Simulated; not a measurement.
# Sr2Pd4, a composed functional: a self-consistent calculation at fixed positions

Program: an electronic-structure code (development build), plane waves with its own PAW datasets. The cell is strained, with displaced atoms. It was generated, and needn't be a real material.

## Input

Lengths are in Å, energies in eV and positions fractional. Keys for the starting density, mixing and convergence are left out.

```yaml
crystal:
  lattice:
    - [0.036368, 3.827574, 3.895002]
    - [3.795269, -0.013159, 3.944529]
    - [3.821552, 3.903384, -0.039442]
  atoms:
    - { symbol: Sr, position: [0.964085, 0.020207, 0.975115] }
    - { symbol: Sr, position: [0.252689, 0.252781, 0.242278] }
    - { symbol: Pd, position: [0.703756, 0.64496, 0.598553] }
    - { symbol: Pd, position: [0.082711, 0.640631, 0.6456] }
    - { symbol: Pd, position: [0.634621, 0.590416, 0.160197] }
    - { symbol: Pd, position: [0.551107, 0.153974, 0.638591] }
kpoints:
  mp_grid: { grid: [4, 4, 4], shift: [0.0, 0.5, 0.5] }
magnetization:
  spin_polarized: false
scf:
  occupations: { method: gaussian, width: 0.288 }
  lower_state_search: "off"
hamiltonian:
  pseudopotentials: { kind: paw }
  xc: { exchange: { b88: 0.56, rpw86: 0.44 }, correlation: pbe }
basis:
  ecutwfc: 420
```

## Result

- Free energy: -35147.9861 eV per cell, -5857.9977 eV per atom (its zero depends on the PAW datasets)
- Energy extrapolated to zero smearing: -35147.9470 eV per cell
- Valence electrons: 92
- k-points at the start of the run: 32
- Spin: not polarised

Electrons near each atom are the smooth valence density's integral over a sphere (radii in Å: Sr 1.40, Pd 1.40). The spheres may overlap, only waves up to 11 Å⁻¹ are summed, and the values aren't ionic charges.

| Atom | Electrons |
|---|---|
| Sr 1 | 8.20 |
| Sr 2 | 8.19 |
| Pd 3 | 17.66 |
| Pd 4 | 17.67 |
| Pd 5 | 17.39 |
| Pd 6 | 17.45 |

Long-wave Fourier components of the smooth valence density, as its integral over the cell times exp(-iG·r), in electrons:

| h k l | d, Å | Re | Im |
|---|---|---|---|
| 0 0 1 | 4.518 | -15.6 | 13.4 |
| 0 1 0 | 4.476 | -15.9 | 11.2 |
| 1 1 1 | 4.459 | -8.96 | -19.5 |
| 1 0 0 | 4.402 | -8.74 | 17.2 |
| 1 1 0 | 3.939 | -12.1 | 2.79 |
| 1 0 1 | 3.871 | 2.23 | 3.08 |
| 0 1 1 | 3.790 | 1.15 | -0.09 |
| 0 1 -1 | 2.793 | 8.80 | -7.88 |
| 1 2 1 | 2.735 | 9.68 | 7.22 |
| 1 1 2 | 2.731 | 8.50 | 8.16 |
| 2 1 1 | 2.730 | 10.3 | 12.7 |
| 1 0 -1 | 2.727 | 5.18 | -6.81 |
| 1 -1 0 | 2.686 | 9.38 | -15.5 |
| 1 1 -1 | 2.380 | 28.4 | -6.08 |

This state isn't known to be the ground state.
